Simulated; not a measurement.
# F6RhHg, PBE with spin-orbit coupling: a self-consistent calculation at fixed positions

Program: an electronic-structure code (development build), plane waves with its own PAW datasets. The cell is a known structure type with other elements put in, at an estimated volume. It was generated, and needn't be a real material.

## Input

Lengths are in Å, energies in eV and positions fractional. Keys for the starting density, mixing and convergence are left out.

```yaml
crystal:
  lattice:
    - [5.141007, 0.0, 0.0]
    - [-2.570503, 4.452244, 0.0]
    - [0.0, -2.96816, 4.767061]
  atoms:
    - { symbol: F, position: [0.2385, 0.857, 0.7855] }
    - { symbol: F, position: [0.9285, 0.167, 0.7855] }
    - { symbol: F, position: [0.6185, 0.547, 0.7855] }
    - { symbol: F, position: [0.7615, 0.143, 0.2145] }
    - { symbol: F, position: [0.0715, 0.833, 0.2145] }
    - { symbol: F, position: [0.3815, 0.453, 0.2145] }
    - { symbol: Rh, position: [0.0, 0.0, 0.0], spin: 1, spin_axis: [-0.12177, -0.86128, -0.49333] }
    - { symbol: Hg, position: [0.5, 0.0, 0.5] }
kpoints:
  mp_grid: { grid: [4, 5, 4], shift: [0.5, 0.0, 0.0] }
magnetization:
  noncollinear: true
  spin_orbit: true
scf:
  occupations: { method: fermi_dirac, width: 0.0128 }
hamiltonian:
  pseudopotentials: { kind: paw_fr }
  xc: pbe
basis:
  ecutwfc: 420
```

## Result

- Free energy: -25103.7364 eV per cell, -3137.9671 eV per atom (its zero depends on the PAW datasets)
- Energy extrapolated to zero smearing: -25103.7362 eV per cell
- Valence electrons: 79
- k-points at the start of the run: 40
- Spin: spinor wavefunctions
- Total spin moment of the cell: about (0.0, 0.0, -0.4) μB

Electrons near each atom are the smooth valence density's integral over a sphere (radii in Å: F 0.96, Rh 1.40, Hg 1.40). The spheres may overlap, only waves up to 11 Å⁻¹ are summed, and the values aren't ionic charges. The spin moments are the program's own, under a smooth weight round each atom that overlaps its neighbours', so an atom can show some of a neighbour's spin and they needn't add up to the total.

| Atom | Electrons | Spin moment (x, y, z), μB |
|---|---|---|
| F 1 | 6.71 | 0.03, 0.00, -0.03 |
| F 2 | 6.71 | -0.02, 0.03, -0.03 |
| F 3 | 6.71 | -0.01, -0.03, -0.03 |
| F 4 | 6.71 | 0.03, 0.00, -0.03 |
| F 5 | 6.71 | -0.02, 0.03, -0.03 |
| F 6 | 6.71 | -0.01, -0.03, -0.03 |
| Rh 7 | 17.21 | 0.00, 0.00, -0.21 |
| Hg 8 | 18.42 | 0.00, 0.00, -0.01 |

Long-wave Fourier components of the smooth valence density, as its integral over the cell times exp(-iG·r), in electrons:

| h k l | d, Å | Re | Im |
|---|---|---|---|
| 0 0 1 | 4.767 | 5.91 | 0.00 |
| 1 0 0 | 4.251 | 0.47 | 0.00 |
| 0 1 -1 | 4.251 | 0.47 | 0.00 |
| 1 -1 0 | 4.251 | 0.47 | 0.00 |
| 0 1 0 | 3.780 | 28.5 | 0.00 |
| 1 0 -1 | 3.780 | 28.5 | 0.00 |
| 1 -1 1 | 3.780 | 28.5 | 0.00 |
| 1 0 1 | 2.788 | 20.9 | 0.00 |
| 1 -1 -1 | 2.788 | 20.9 | 0.00 |
| 0 1 -2 | 2.788 | 20.9 | 0.00 |
| 1 1 -1 | 2.571 | 5.49 | 0.00 |
| 1 -2 1 | 2.571 | 5.49 | 0.00 |
| 2 -1 0 | 2.571 | 5.49 | 0.00 |
| 0 1 1 | 2.406 | -3.25 | 0.00 |

This state isn't known to be the ground state.
